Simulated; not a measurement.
# Ge, PBE: a self-consistent calculation at fixed positions

Program: an electronic-structure code (development build), plane waves with its own PAW datasets. The system is an isolated atom, molecule or cluster in a periodic box.

## Input

Lengths are in Å, energies in eV and positions fractional. Keys for the starting density, mixing and convergence are left out.

```yaml
crystal:
  lattice:
    - [8.497418, 0.0, 0.0]
    - [0.0, 9.337464, 0.0]
    - [0.0, 0.0, 6.843185]
  atoms:
    - { symbol: Ge, position: [0.426573, 0.486696, 0.062748] }
kpoints:
  mp_grid: { grid: [1, 1, 1], shift: [0.0, 0.0, 0.0] }
magnetization:
  spin_polarized: false
scf:
  occupations: { method: fermi_dirac }
  lower_state_search: "off"
hamiltonian:
  pseudopotentials: { kind: paw }
  xc: pbe
basis:
  ecutwfc: 420
```

## Result

- Free energy: -4290.8140 eV per cell, -4290.8140 eV per atom (its zero depends on the PAW datasets)
- Energy extrapolated to zero smearing: -4290.6240 eV per cell
- Valence electrons: 14
- k-points at the start of the run: 1
- Spin: not polarised

Electrons near each atom are the smooth valence density's integral over a sphere (radii in Å: Ge 1.40). The spheres may overlap, only waves up to 11 Å⁻¹ are summed, and the values aren't ionic charges.

| Atom | Electrons |
|---|---|
| Ge 1 | 12.31 |

Long-wave Fourier components of the smooth valence density, as its integral over the cell times exp(-iG·r), in electrons:

| h k l | d, Å | Re | Im |
|---|---|---|---|
| 0 1 0 | 9.338 | -13.2 | -1.11 |
| 1 0 0 | 8.497 | -11.7 | -5.84 |
| 0 0 1 | 6.843 | 11.8 | -4.90 |
| 1 1 0 | 6.285 | 10.7 | 6.47 |
| 1 -1 0 | 6.285 | 11.6 | 4.61 |
| 0 1 1 | 5.520 | -11.6 | 3.72 |
| 0 1 -1 | 5.520 | -10.8 | -5.60 |
| 1 0 1 | 5.330 | -12.0 | -0.81 |
| 1 0 -1 | 5.330 | -7.91 | -9.11 |
| 0 2 0 | 4.669 | 11.4 | 1.92 |
| 1 1 1 | 4.629 | 11.4 | 1.74 |
| 1 1 -1 | 4.629 | 6.83 | 9.34 |
| 1 -1 1 | 4.629 | 11.6 | -0.19 |
| 1 -1 -1 | 4.629 | 8.29 | 8.07 |

This state isn't known to be the ground state.
